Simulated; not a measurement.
# Rb4Pt6S7C, a composed functional: a self-consistent calculation at fixed positions

Program: an electronic-structure code (development build), plane waves with its own PAW datasets. The cell is a crystal's, with a point defect. It was generated, and needn't be a real material.

## Input

Lengths are in Å, energies in eV and positions fractional. Keys for the starting density, mixing and convergence are left out.

```yaml
crystal:
  lattice:
    - [-6.318156, 0.131187, -0.047226]
    - [3.208226, 0.022719, 6.932952]
    - [-0.222545, 10.818208, 0.143956]
  atoms:
    - { symbol: Rb, position: [0.347046, 0.685005, 0.010091] }
    - { symbol: Rb, position: [0.868631, 0.670762, 0.518071] }
    - { symbol: Rb, position: [0.139533, 0.31863, 0.498042] }
    - { symbol: Rb, position: [0.666975, 0.320236, 0.99896] }
    - { symbol: Pt, position: [0.019455, 0.984012, 0.990567] }
    - { symbol: Pt, position: [0.479932, 0.985949, 0.504654] }
    - { symbol: S, position: [0.154118, 0.245495, 0.179407] }
    - { symbol: S, position: [0.60029, 0.21003, 0.691599] }
    - { symbol: S, position: [0.144613, 0.2453, 0.858837] }
    - { symbol: S, position: [0.650277, 0.220408, 0.321549] }
    - { symbol: S, position: [0.390935, 0.762443, 0.337478] }
    - { symbol: S, position: [0.838312, 0.747285, 0.822514] }
    - { symbol: S, position: [0.3696, 0.737677, 0.666827] }
    - { symbol: C, position: [0.872422, 0.749477, 0.16731] }
    - { symbol: Pt, position: [0.263246, 0.993387, 0.746254] }
    - { symbol: Pt, position: [0.769106, 0.010483, 0.241728] }
    - { symbol: Pt, position: [0.284558, 0.990293, 0.238595] }
    - { symbol: Pt, position: [0.738121, 0.028562, 0.764838] }
kpoints:
  mp_grid: { grid: [3, 3, 2], shift: [0.0, 0.0, 0.0] }
magnetization:
  spin_polarized: false
scf:
  occupations: { method: methfessel_paxton, width: 0.0208 }
  lower_state_search: "off"
hamiltonian:
  pseudopotentials: { kind: paw }
  xc: { exchange: slater, correlation: vwn5 }
total_charge: 1
basis:
  ecutwfc: 420
```

## Result

- Free energy: -92499.2784 eV per cell, -5138.8488 eV per atom (its zero depends on the PAW datasets)
- Energy extrapolated to zero smearing: -92499.2784 eV per cell
- Valence electrons: 189
- k-points at the start of the run: 10
- Spin: not polarised

Electrons near each atom are the smooth valence density's integral over a sphere (radii in Å: Rb 1.40, Pt 1.40, S 1.32, C 1.06). The spheres may overlap, only waves up to 11 Å⁻¹ are summed, and the values aren't ionic charges.

| Atom | Electrons |
|---|---|
| Rb 1 | 7.43 |
| Rb 2 | 7.42 |
| Rb 3 | 7.42 |
| Rb 4 | 7.43 |
| Pt 5 | 16.82 |
| Pt 6 | 16.90 |
| S 7 | 5.18 |
| S 8 | 5.88 |
| S 9 | 5.24 |
| S 10 | 5.40 |
| S 11 | 5.30 |
| S 12 | 5.17 |
| S 13 | 5.19 |
| C 14 | 3.06 |
| Pt 15 | 17.06 |
| Pt 16 | 17.00 |
| Pt 17 | 16.84 |
| Pt 18 | 17.05 |

Long-wave Fourier components of the smooth valence density, as its integral over the cell times exp(-iG·r), in electrons:

| h k l | d, Å | Re | Im |
|---|---|---|---|
| 0 0 1 | 10.808 | 3.55 | 3.10 |
| 0 1 0 | 6.907 | 86.4 | -0.52 |
| 0 1 1 | 5.891 | 2.30 | -1.60 |
| 1 -1 0 | 5.776 | -12.2 | -1.64 |
| 0 1 -1 | 5.751 | 2.95 | -2.74 |
| 1 0 0 | 5.709 | -5.24 | -4.42 |
| 0 0 2 | 5.404 | -22.5 | -0.52 |
| 1 0 1 | 5.153 | 23.2 | 1.25 |
| 1 -1 1 | 5.152 | 33.1 | -2.15 |
| 1 -1 -1 | 5.038 | 26.0 | -1.53 |
| 1 0 -1 | 4.950 | 25.4 | 2.28 |
| 0 1 2 | 4.312 | -35.0 | 5.65 |
| 0 1 -2 | 4.202 | -40.6 | 4.51 |
| 1 0 2 | 4.024 | 2.19 | -2.52 |

This state isn't known to be the ground state.
